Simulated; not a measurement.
# PrIn5Co, PBE: a self-consistent calculation at fixed positions

Program: an electronic-structure code (development build), plane waves with its own PAW datasets. The cell is a known structure type with other elements put in, at an estimated volume. It was generated, and needn't be a real material.

## Input

Lengths are in Å, energies in eV and positions fractional. Keys for the starting density, mixing and convergence are left out.

```yaml
crystal:
  lattice:
    - [4.66925361, 0.0, 0.0]
    - [0.0, 4.66925361, 0.0]
    - [0.0, 0.0, 7.65185298]
  atoms:
    - { symbol: Pr, position: [0.0, 0.0, 0.0] }
    - { symbol: In, position: [0.0, 0.5, 0.3103] }
    - { symbol: In, position: [0.5, 0.0, 0.3103] }
    - { symbol: In, position: [0.0, 0.5, 0.6897] }
    - { symbol: In, position: [0.5, 0.0, 0.6897] }
    - { symbol: Co, position: [0.0, 0.0, 0.5] }
    - { symbol: In, position: [0.5, 0.5, 0.0] }
kpoints:
  mp_grid: { grid: [4, 4, 3], shift: [0.5, 0.5, 0.5] }
magnetization:
  spin_polarized: true
scf:
  occupations: { method: fermi_dirac }
hamiltonian:
  pseudopotentials: { kind: paw }
  xc: pbe
basis:
  ecutwfc: 420
```

## Result

- Free energy: -40052.0575 eV per cell, -5721.7225 eV per atom (its zero depends on the PAW datasets)
- Energy extrapolated to zero smearing: -40051.9536 eV per cell
- Valence electrons: 95
- k-points at the start of the run: 6
- Spin: collinear
- Total spin moment of the cell: about 2.2 μB

Electrons near each atom are the smooth valence density's integral over a sphere (radii in Å: Pr 1.40, In 1.40, Co 1.39). The spheres may overlap, only waves up to 11 Å⁻¹ are summed, and the values aren't ionic charges. The spin moments are the program's own, from other spheres that don't overlap.

| Atom | Electrons | Spin moment, μB |
|---|---|---|
| Pr 1 | 10.51 | 2.17 |
| In 2 | 11.49 | 0.00 |
| In 3 | 11.49 | 0.00 |
| In 4 | 11.49 | 0.00 |
| In 5 | 11.49 | 0.00 |
| Co 6 | 16.55 | -0.13 |
| In 7 | 11.46 | 0.02 |

Long-wave Fourier components of the smooth valence density, as its integral over the cell times exp(-iG·r), in electrons:

| h k l | d, Å | Re | Im |
|---|---|---|---|
| 0 0 1 | 7.652 | -10.6 | 0.00 |
| 0 1 0 | 4.669 | 13.7 | 0.00 |
| 1 0 0 | 4.669 | 13.7 | 0.00 |
| 0 1 1 | 3.986 | -15.8 | 0.00 |
| 0 1 -1 | 3.986 | -15.8 | 0.00 |
| 1 0 1 | 3.986 | -15.8 | 0.00 |
| 1 0 -1 | 3.986 | -15.8 | 0.00 |
| 0 0 2 | 3.826 | 4.34 | 0.00 |
| 1 1 0 | 3.302 | -5.04 | 0.00 |
| 1 -1 0 | 3.302 | -5.04 | 0.00 |
| 1 1 1 | 3.031 | 11.8 | 0.00 |
| 1 1 -1 | 3.031 | 11.8 | 0.00 |
| 1 -1 1 | 3.031 | 11.8 | 0.00 |
| 1 -1 -1 | 3.031 | 11.8 | 0.00 |

This state isn't known to be the ground state. An open f shell has many self-consistent states, and a run often ends in a higher one.
